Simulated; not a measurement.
# PbTiO3, BLYP: a self-consistent calculation at fixed positions

Program: an electronic-structure code (development build), plane waves with its own PAW datasets. The cell matches entry 2107529 of the Crystallography Open Database, at 0.986 times its volume per atom.

## Input

Lengths are in Å, energies in eV and positions fractional. Keys for the starting density, mixing and convergence are left out.

```yaml
crystal:
  lattice:
    - [3.94532899, 0.0, 0.0]
    - [0.0, 3.94532899, 0.0]
    - [0.0, 0.0, 3.94532899]
  atoms:
    - { symbol: Pb, position: [0.0, 0.0, 0.0] }
    - { symbol: Ti, position: [0.5, 0.5, 0.5] }
    - { symbol: O, position: [0.0, 0.5, 0.5] }
    - { symbol: O, position: [0.5, 0.0, 0.5] }
    - { symbol: O, position: [0.5, 0.5, 0.0] }
kpoints:
  mp_grid: { grid: [5, 5, 5], shift: [0.0, 0.0, 0.0] }
magnetization:
  spin_polarized: false
scf:
  occupations: { method: fermi_dirac }
  lower_state_search: "off"
hamiltonian:
  pseudopotentials: { kind: paw }
  xc: blyp
basis:
  ecutwfc: 420
```

## Result

- Free energy: -16152.8872 eV per cell, -3230.5774 eV per atom (its zero depends on the PAW datasets)
- Energy extrapolated to zero smearing: -16152.8872 eV per cell
- Valence electrons: 44
- k-points at the start of the run: 10
- Spin: not polarised

Electrons near each atom are the smooth valence density's integral over a sphere (radii in Å: Pb 1.40, Ti 1.40, O 0.95). The spheres may overlap, only waves up to 11 Å⁻¹ are summed, and the values aren't ionic charges.

| Atom | Electrons |
|---|---|
| Pb 1 | 11.79 |
| Ti 2 | 11.86 |
| O 3 | 5.71 |
| O 4 | 5.71 |
| O 5 | 5.71 |

Long-wave Fourier components of the smooth valence density, as its integral over the cell times exp(-iG·r), in electrons:

| h k l | d, Å | Re | Im |
|---|---|---|---|
| 0 0 1 | 3.945 | -4.38 | 0.00 |
| 0 1 0 | 3.945 | -4.38 | 0.00 |
| 1 0 0 | 3.945 | -4.38 | 0.00 |
| 0 1 1 | 2.790 | 9.34 | 0.00 |
| 0 1 -1 | 2.790 | 9.34 | 0.00 |
| 1 0 1 | 2.790 | 9.34 | 0.00 |
| 1 0 -1 | 2.790 | 9.34 | 0.00 |
| 1 1 0 | 2.790 | 9.34 | 0.00 |
| 1 -1 0 | 2.790 | 9.34 | 0.00 |
| 1 1 1 | 2.278 | 10.5 | 0.00 |
| 1 1 -1 | 2.278 | 10.5 | 0.00 |
| 1 -1 1 | 2.278 | 10.5 | 0.00 |
| 1 -1 -1 | 2.278 | 10.5 | 0.00 |
| 0 0 2 | 1.973 | 17.9 | 0.00 |

This state isn't known to be the ground state.
